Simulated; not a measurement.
# SiAu2Se4Cd, RPBE: a self-consistent calculation at fixed positions

Program: an electronic-structure code (development build), plane waves with its own PAW datasets. The cell is a known structure type with other elements put in, at an estimated volume, with no exact symmetry. It was generated, and needn't be a real material.

## Input

Lengths are in Å, energies in eV and positions fractional. Keys for the starting density, mixing and convergence are left out.

```yaml
crystal:
  lattice:
    - [0.01457483, 5.86946141, 0.00114387]
    - [5.87488526, 0.01457483, -0.00220633]
    - [2.94685144, 2.94091797, -5.63589828]
  atoms:
    - { symbol: Si, position: [0.51103, 0.48497, 0.052325] }
    - { symbol: Au, position: [0.252079, 0.738855, 0.522454] }
    - { symbol: Au, position: [0.776192, 0.3026, 0.514824] }
    - { symbol: Se, position: [0.370786, 0.434247, 0.673975] }
    - { symbol: Se, position: [0.616654, 0.136392, 0.273529] }
    - { symbol: Se, position: [0.88363, 0.917183, 0.718185] }
    - { symbol: Se, position: [0.092744, 0.569134, 0.290137] }
    - { symbol: Cd, position: [0.96759, 0.993921, 0.01312] }
kpoints:
  mp_grid: { grid: [4, 4, 3], shift: [0.5, 0.0, 0.5] }
magnetization:
  spin_polarized: false
scf:
  occupations: { method: cold, width: 0.0963 }
  lower_state_search: "off"
hamiltonian:
  pseudopotentials: { kind: paw }
  xc: rpbe
basis:
  ecutwfc: 420
```

## Result

- Free energy: -57122.9593 eV per cell, -7140.3699 eV per atom (its zero depends on the PAW datasets)
- Energy extrapolated to zero smearing: -57122.9595 eV per cell
- Valence electrons: 126
- k-points at the start of the run: 24
- Spin: not polarised

Electrons near each atom are the smooth valence density's integral over a sphere (radii in Å: Si 1.40, Au 1.40, Se 1.40, Cd 1.40). The spheres may overlap, only waves up to 11 Å⁻¹ are summed, and the values aren't ionic charges.

| Atom | Electrons |
|---|---|
| Si 1 | 3.07 |
| Au 2 | 18.54 |
| Au 3 | 18.61 |
| Se 4 | 16.09 |
| Se 5 | 15.22 |
| Se 6 | 15.23 |
| Se 7 | 16.04 |
| Cd 8 | 18.78 |

Long-wave Fourier components of the smooth valence density, as its integral over the cell times exp(-iG·r), in electrons:

| h k l | d, Å | Re | Im |
|---|---|---|---|
| 0 0 1 | 5.635 | -27.3 | 0.35 |
| 0 1 1 | 5.211 | 18.9 | 3.39 |
| 0 1 0 | 5.208 | 4.15 | -2.07 |
| 1 0 0 | 5.207 | 18.7 | 4.21 |
| 1 0 1 | 5.205 | 15.7 | 7.31 |
| 1 1 1 | 4.163 | -9.60 | 12.8 |
| 1 -1 0 | 4.142 | -12.3 | 9.11 |
| 1 1 2 | 3.349 | 42.2 | -54.2 |
| 1 1 0 | 3.348 | 40.9 | 41.5 |
| 1 -1 -1 | 3.339 | 43.8 | -38.2 |
| 1 -1 1 | 3.336 | 31.8 | 39.0 |
| 0 1 2 | 3.166 | 6.92 | 3.43 |
| 1 0 -1 | 3.165 | 9.25 | 5.75 |
| 0 1 -1 | 3.164 | 27.9 | -0.84 |

This state isn't known to be the ground state.
